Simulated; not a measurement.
# Ba2I2F3Na3SO4, a composed functional: a self-consistent calculation at fixed positions

Program: an electronic-structure code (development build), plane waves with its own PAW datasets. The cell is a stack of two films. It was generated, and needn't be a real material.

## Input

Lengths are in Å, energies in eV and positions fractional. Keys for the starting density, mixing and convergence are left out.

```yaml
crystal:
  lattice:
    - [4.767725, -0.025948, 0.028881]
    - [-0.050453, -4.750041, 0.029263]
    - [0.080507, -0.082883, 13.122281]
  atoms:
    - { symbol: Ba, position: [0.815537, 0.224604, 0.389094] }
    - { symbol: Ba, position: [0.317091, 0.729097, 0.190861] }
    - { symbol: I, position: [0.817232, 0.224668, 0.085437] }
    - { symbol: I, position: [0.320282, 0.724525, 0.493467] }
    - { symbol: F, position: [0.816306, 0.727653, 0.289035] }
    - { symbol: F, position: [0.311431, 0.22424, 0.288877] }
    - { symbol: Na, position: [0.930583, 0.025952, 0.680481] }
    - { symbol: Na, position: [0.915504, 0.50484, 0.871048] }
    - { symbol: Na, position: [0.422333, 0.010336, 0.869756] }
    - { symbol: S, position: [0.911971, 0.005333, 0.867208] }
    - { symbol: O, position: [0.738168, 0.826329, 0.802087] }
    - { symbol: O, position: [0.094475, 0.190785, 0.804911] }
    - { symbol: O, position: [0.086427, 0.829493, 0.934152] }
    - { symbol: O, position: [0.736632, 0.173536, 0.935172] }
    - { symbol: F, position: [0.434185, 0.520549, 0.680884] }
kpoints:
  mp_grid: { grid: [4, 4, 2], shift: [0.0, 0.5, 0.0] }
magnetization:
  spin_polarized: false
scf:
  occupations: { method: fermi_dirac }
  lower_state_search: "off"
hamiltonian:
  pseudopotentials: { kind: paw }
  xc: { exchange: { b88: 0.46, rpw86: 0.54 }, correlation: pbe }
basis:
  ecutwfc: 420
```

## Result

- Free energy: -37199.3946 eV per cell, -2479.9596 eV per atom (its zero depends on the PAW datasets)
- Energy extrapolated to zero smearing: -37199.3946 eV per cell
- Valence electrons: 132
- k-points at the start of the run: 16
- Spin: not polarised

Electrons near each atom are the smooth valence density's integral over a sphere (radii in Å: Ba 1.40, I 1.40, F 0.96, Na 1.40, S 1.32, O 0.95). The spheres may overlap, only waves up to 11 Å⁻¹ are summed, and the values aren't ionic charges.

| Atom | Electrons |
|---|---|
| Ba 1 | 7.32 |
| Ba 2 | 7.32 |
| I 3 | 15.35 |
| I 4 | 15.13 |
| F 5 | 6.69 |
| F 6 | 6.69 |
| Na 7 | 8.64 |
| Na 8 | 9.65 |
| Na 9 | 9.61 |
| S 10 | 10.68 |
| O 11 | 6.04 |
| O 12 | 6.06 |
| O 13 | 6.03 |
| O 14 | 6.18 |
| F 15 | 6.63 |

Long-wave Fourier components of the smooth valence density, as its integral over the cell times exp(-iG·r), in electrons:

| h k l | d, Å | Re | Im |
|---|---|---|---|
| 0 0 1 | 13.121 | 14.5 | 9.87 |
| 0 0 2 | 6.560 | -6.38 | 21.6 |
| 1 0 0 | 4.768 | 12.3 | 7.88 |
| 0 1 0 | 4.750 | 14.7 | -1.00 |
| 1 0 1 | 4.499 | 13.4 | 27.2 |
| 0 1 1 | 4.484 | 7.30 | -9.39 |
| 1 0 -1 | 4.463 | 15.8 | 14.4 |
| 0 1 -1 | 4.449 | 14.6 | -26.9 |
| 0 0 3 | 4.374 | -13.9 | 4.68 |
| 1 0 2 | 3.879 | -3.44 | 3.74 |
| 0 1 2 | 3.870 | -4.76 | 10.3 |
| 1 0 -2 | 3.834 | -0.75 | -8.13 |
| 0 1 -2 | 3.825 | 1.68 | -5.85 |
| 1 -1 0 | 3.374 | -10.8 | 14.0 |

This state isn't known to be the ground state.
